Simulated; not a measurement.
# Ti2Ca2Ge2O10, r2SCAN: a self-consistent calculation at fixed positions

Program: an electronic-structure code (development build), plane waves with its own PAW datasets. The cell is a known structure type with other elements put in, at an estimated volume. It was generated, and needn't be a real material.

## Input

Lengths are in Å, energies in eV and positions fractional. Keys for the starting density, mixing and convergence are left out.

```yaml
crystal:
  lattice:
    - [-7.138293, 0.0, 0.0]
    - [-1.328001, -4.417025, 3.035475]
    - [-1.328001, 4.417025, 3.035475]
  atoms:
    - { symbol: Ti, position: [0.5, 0.5, 0.5] }
    - { symbol: Ti, position: [0.0, 0.5, 0.5] }
    - { symbol: Ca, position: [0.75, 0.83316, 0.16684] }
    - { symbol: Ca, position: [0.25, 0.16684, 0.83316] }
    - { symbol: Ge, position: [0.25, 0.8172, 0.1828] }
    - { symbol: Ge, position: [0.75, 0.1828, 0.8172] }
    - { symbol: O, position: [0.25, 0.4256, 0.5744] }
    - { symbol: O, position: [0.75, 0.5744, 0.4256] }
    - { symbol: O, position: [0.0873, 0.1167, 0.2501] }
    - { symbol: O, position: [0.4127, 0.7499, 0.8833] }
    - { symbol: O, position: [0.9127, 0.8833, 0.7499] }
    - { symbol: O, position: [0.5873, 0.2501, 0.1167] }
    - { symbol: O, position: [0.6202, 0.1844, 0.6054] }
    - { symbol: O, position: [0.8798, 0.3946, 0.8156] }
    - { symbol: O, position: [0.3798, 0.8156, 0.3946] }
    - { symbol: O, position: [0.1202, 0.6054, 0.1844] }
kpoints:
  mp_grid: { grid: [3, 4, 4], shift: [0.5, 0.5, 0.5] }
magnetization:
  spin_polarized: false
scf:
  occupations: { method: fermi_dirac }
  lower_state_search: "off"
hamiltonian:
  pseudopotentials: { kind: paw }
  xc: r2scan
basis:
  ecutwfc: 500
```

## Result

- Free energy: -22962.0854 eV per cell, -1435.1303 eV per atom (its zero depends on the PAW datasets)
- Energy extrapolated to zero smearing: -22962.0854 eV per cell
- Valence electrons: 132
- k-points at the start of the run: 16
- Spin: not polarised

Electrons near each atom are the smooth valence density's integral over a sphere (radii in Å: Ti 1.40, Ca 1.40, Ge 1.40, O 0.95). The spheres may overlap, only waves up to 11 Å⁻¹ are summed, and the values aren't ionic charges.

| Atom | Electrons |
|---|---|
| Ti 1 | 11.63 |
| Ti 2 | 11.63 |
| Ca 3 | 8.48 |
| Ca 4 | 8.48 |
| Ge 5 | 16.41 |
| Ge 6 | 16.41 |
| O 7 | 5.78 |
| O 8 | 5.78 |
| O 9 | 5.90 |
| O 10 | 5.90 |
| O 11 | 5.90 |
| O 12 | 5.90 |
| O 13 | 5.90 |
| O 14 | 5.90 |
| O 15 | 5.90 |
| O 16 | 5.90 |

Long-wave Fourier components of the smooth valence density, as its integral over the cell times exp(-iG·r), in electrons:

| h k l | d, Å | Re | Im |
|---|---|---|---|
| 0 0 1 | 5.003 | -7.69 | 0.00 |
| 0 1 0 | 5.003 | -7.69 | 0.00 |
| 1 0 1 | 4.815 | -13.9 | 0.00 |
| 1 1 0 | 4.815 | 13.9 | 0.00 |
| 0 1 -1 | 4.417 | -2.29 | 0.00 |
| 1 -1 1 | 3.660 | -13.8 | 0.00 |
| 1 1 -1 | 3.660 | 13.8 | 0.00 |
| 1 -1 0 | 3.460 | -17.6 | 0.00 |
| 1 0 -1 | 3.460 | 17.6 | 0.00 |
| 2 0 1 | 3.277 | -34.7 | 0.00 |
| 2 1 0 | 3.277 | -34.7 | 0.00 |
| 2 0 0 | 3.270 | -16.5 | 0.00 |
| 0 1 1 | 3.035 | 46.1 | 0.00 |
| 2 1 1 | 2.871 | -24.3 | 0.00 |

This state isn't known to be the ground state.
